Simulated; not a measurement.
# Hg2Cs4Se4, r2SCAN: a self-consistent calculation at fixed positions

Program: an electronic-structure code (development build), plane waves with its own PAW datasets. The cell matches entry 4349600 of the Crystallography Open Database, at 1.016 times its volume per atom.

## Input

Lengths are in Å, energies in eV and positions fractional. Keys for the starting density, mixing and convergence are left out.

```yaml
crystal:
  lattice:
    - [8.228546, 0.0, 0.0]
    - [0.0, 10.385285, 0.0]
    - [0.0, 0.0, 4.736322]
  atoms:
    - { symbol: Hg, position: [0.5, 0.5, 0.0] }
    - { symbol: Hg, position: [0.0, 0.0, 0.0] }
    - { symbol: Cs, position: [0.39222, 0.83311, 0.5] }
    - { symbol: Cs, position: [0.60778, 0.16689, 0.5] }
    - { symbol: Cs, position: [0.89222, 0.66689, 0.5] }
    - { symbol: Cs, position: [0.10778, 0.33311, 0.5] }
    - { symbol: Se, position: [0.23025, 0.59445, 0.0] }
    - { symbol: Se, position: [0.76975, 0.40555, 0.0] }
    - { symbol: Se, position: [0.73025, 0.90555, 0.0] }
    - { symbol: Se, position: [0.26975, 0.09445, 0.0] }
kpoints:
  mp_grid: { grid: [3, 2, 4], shift: [0.5, 0.5, 0.5] }
magnetization:
  spin_polarized: false
scf:
  occupations: { method: fermi_dirac }
  lower_state_search: "off"
hamiltonian:
  pseudopotentials: { kind: paw }
  xc: r2scan
basis:
  ecutwfc: 500
```

## Result

- Free energy: -72322.3401 eV per cell, -7232.2340 eV per atom (its zero depends on the PAW datasets)
- Energy extrapolated to zero smearing: -72322.3401 eV per cell
- Valence electrons: 140
- k-points at the start of the run: 4
- Spin: not polarised

Electrons near each atom are the smooth valence density's integral over a sphere (radii in Å: Hg 1.40, Cs 1.40, Se 1.40). The spheres may overlap, only waves up to 11 Å⁻¹ are summed, and the values aren't ionic charges.

| Atom | Electrons |
|---|---|
| Hg 1 | 18.68 |
| Hg 2 | 18.68 |
| Cs 3 | 6.71 |
| Cs 4 | 6.71 |
| Cs 5 | 6.71 |
| Cs 6 | 6.71 |
| Se 7 | 15.07 |
| Se 8 | 15.07 |
| Se 9 | 15.07 |
| Se 10 | 15.07 |

Long-wave Fourier components of the smooth valence density, as its integral over the cell times exp(-iG·r), in electrons:

| h k l | d, Å | Re | Im |
|---|---|---|---|
| 1 1 0 | 6.449 | 18.9 | 0.00 |
| 1 -1 0 | 6.449 | 18.9 | 0.00 |
| 0 2 0 | 5.193 | 42.8 | 0.00 |
| 0 0 1 | 4.736 | 65.1 | 0.00 |
| 1 2 0 | 4.391 | -38.0 | 0.00 |
| 1 -2 0 | 4.391 | 38.0 | 0.00 |
| 2 0 0 | 4.114 | -16.1 | 0.00 |
| 2 1 0 | 3.825 | -8.37 | 0.00 |
| 2 -1 0 | 3.825 | 8.37 | 0.00 |
| 1 1 1 | 3.817 | 31.2 | 0.00 |
| 1 1 -1 | 3.817 | 31.2 | 0.00 |
| 1 -1 1 | 3.817 | 31.2 | 0.00 |
| 1 -1 -1 | 3.817 | 31.2 | 0.00 |
| 0 2 1 | 3.499 | 53.6 | 0.00 |

This state isn't known to be the ground state.
